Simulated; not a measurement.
# As4O2Cu4H4, PBE: a self-consistent calculation at fixed positions

Program: an electronic-structure code (development build), plane waves with its own PAW datasets. The cell is a stack of two films. It was generated, and needn't be a real material.

## Input

Lengths are in Å, energies in eV and positions fractional. Keys for the starting density, mixing and convergence are left out.

```yaml
crystal:
  lattice:
    - [2.936252, -0.097281, -0.075846]
    - [-0.15746, 3.298391, 0.031197]
    - [-0.383, 0.135242, 15.161639]
  atoms:
    - { symbol: As, position: [0.447862, 0.512983, 0.247206] }
    - { symbol: As, position: [0.103693, 0.922141, 0.12803] }
    - { symbol: As, position: [0.083661, 0.879528, 0.435395] }
    - { symbol: As, position: [0.793593, 0.374437, 0.458129] }
    - { symbol: O, position: [0.695452, 0.10785, 0.284442] }
    - { symbol: O, position: [0.815089, 0.366365, 0.074926] }
    - { symbol: Cu, position: [0.889896, 0.52757, 0.616106] }
    - { symbol: Cu, position: [0.921205, 0.523846, 0.844134] }
    - { symbol: Cu, position: [0.269256, 0.885866, 0.729003] }
    - { symbol: Cu, position: [0.328814, 0.889275, 0.955535] }
    - { symbol: H, position: [0.93968, 0.539669, 0.709688] }
    - { symbol: H, position: [0.986536, 0.550091, 0.92741] }
    - { symbol: H, position: [0.245432, 0.878945, 0.587846] }
    - { symbol: H, position: [0.315299, 0.913865, 0.810876] }
kpoints:
  mp_grid: { grid: [6, 6, 2], shift: [0.5, 0.5, 0.5] }
magnetization:
  spin_polarized: false
scf:
  occupations: { method: fermi_dirac }
  lower_state_search: "off"
hamiltonian:
  pseudopotentials: { kind: paw }
  xc: pbe
basis:
  ecutwfc: 420
```

## Result

- Free energy: -47104.6402 eV per cell, -3364.6172 eV per atom (its zero depends on the PAW datasets)
- Energy extrapolated to zero smearing: -47104.5769 eV per cell
- Valence electrons: 152
- k-points at the start of the run: 36
- Spin: not polarised

Electrons near each atom are the smooth valence density's integral over a sphere (radii in Å: As 1.40, O 0.95, Cu 1.40, H 0.66). The spheres may overlap, only waves up to 11 Å⁻¹ are summed, and the values aren't ionic charges.

| Atom | Electrons |
|---|---|
| As 1 | 14.95 |
| As 2 | 14.27 |
| As 3 | 15.73 |
| As 4 | 15.85 |
| O 5 | 5.80 |
| O 6 | 5.58 |
| Cu 7 | 18.95 |
| Cu 8 | 18.99 |
| Cu 9 | 19.23 |
| Cu 10 | 18.45 |
| H 11 | 0.84 |
| H 12 | 0.96 |
| H 13 | 0.64 |
| H 14 | 0.93 |

Long-wave Fourier components of the smooth valence density, as its integral over the cell times exp(-iG·r), in electrons:

| h k l | d, Å | Re | Im |
|---|---|---|---|
| 0 0 1 | 15.145 | -1.04 | 11.3 |
| 0 0 2 | 7.573 | -2.02 | 4.25 |
| 0 0 3 | 5.048 | -8.19 | -2.76 |
| 0 0 4 | 3.786 | 0.35 | 22.2 |
| 0 1 0 | 3.291 | -7.62 | 25.1 |
| 0 1 1 | 3.226 | -1.55 | 1.36 |
| 0 1 -1 | 3.206 | 30.3 | 16.1 |
| 0 1 2 | 3.036 | 6.15 | -2.94 |
| 0 0 5 | 3.029 | -1.39 | -21.1 |
| 0 1 -2 | 3.001 | 6.35 | -4.81 |
| 1 0 0 | 2.925 | 26.3 | -8.53 |
| 1 0 -1 | 2.900 | -15.9 | -34.3 |
| 1 0 1 | 2.846 | -5.11 | -3.89 |
| 0 1 3 | 2.777 | 15.4 | -21.2 |

This state isn't known to be the ground state.
